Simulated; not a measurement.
# PtAl2, a composed functional: a self-consistent calculation at fixed positions

Program: an electronic-structure code (development build), plane waves with its own PAW datasets. The cell is a known structure type with other elements put in, then strained and with its atoms displaced. It was generated, and needn't be a real material.

## Input

Lengths are in Å, energies in eV and positions fractional. Keys for the starting density, mixing and convergence are left out.

```yaml
crystal:
  lattice:
    - [0.088759, 2.923329, 2.944901]
    - [3.03905, 0.114106, 2.919554]
    - [2.95126, 2.810193, 0.201896]
  atoms:
    - { symbol: Pt, position: [0.989057, 0.988779, 0.022371] }
    - { symbol: Al, position: [0.237991, 0.274053, 0.22318] }
    - { symbol: Al, position: [0.757929, 0.764584, 0.71151] }
kpoints:
  mp_grid: { grid: [5, 6, 6], shift: [0.5, 0.5, 0.0] }
magnetization:
  spin_polarized: false
scf:
  occupations: { method: methfessel_paxton, width: 0.0811 }
  lower_state_search: "off"
hamiltonian:
  pseudopotentials: { kind: paw }
  xc:
    exchange: { pbe: { weight: 1.0, kappa: 1.231, mu: 0.2321 } }
    correlation: pbe
basis:
  ecutwfc: 420
```

## Result

- Free energy: -13638.0610 eV per cell, -4546.0203 eV per atom (its zero depends on the PAW datasets)
- Energy extrapolated to zero smearing: -13638.0609 eV per cell
- Valence electrons: 24
- k-points at the start of the run: 90
- Spin: not polarised

Electrons near each atom are the smooth valence density's integral over a sphere (radii in Å: Pt 1.40, Al 1.40). The spheres may overlap, only waves up to 11 Å⁻¹ are summed, and the values aren't ionic charges.

| Atom | Electrons |
|---|---|
| Pt 1 | 17.59 |
| Al 2 | 2.58 |
| Al 3 | 2.78 |

Long-wave Fourier components of the smooth valence density, as its integral over the cell times exp(-iG·r), in electrons:

| h k l | d, Å | Re | Im |
|---|---|---|---|
| 1 1 1 | 3.461 | 12.3 | -0.03 |
| 1 0 0 | 3.325 | 12.0 | 0.83 |
| 0 1 0 | 3.275 | 11.6 | 0.87 |
| 0 0 1 | 3.146 | 11.2 | -1.67 |
| 0 1 1 | 2.947 | 9.75 | -0.86 |
| 1 1 0 | 2.821 | 9.39 | 1.55 |
| 1 0 1 | 2.803 | 9.44 | -0.93 |
| 1 2 1 | 2.103 | 6.64 | 0.47 |
| 2 1 1 | 2.073 | 6.49 | 0.43 |
| 1 -1 0 | 2.034 | 6.26 | -0.04 |
| 1 1 2 | 2.027 | 6.12 | -0.96 |
| 1 0 -1 | 1.978 | 5.78 | 1.32 |
| 0 1 -1 | 1.913 | 5.36 | 1.29 |
| 1 2 2 | 1.805 | 5.10 | -0.39 |

This state isn't known to be the ground state.
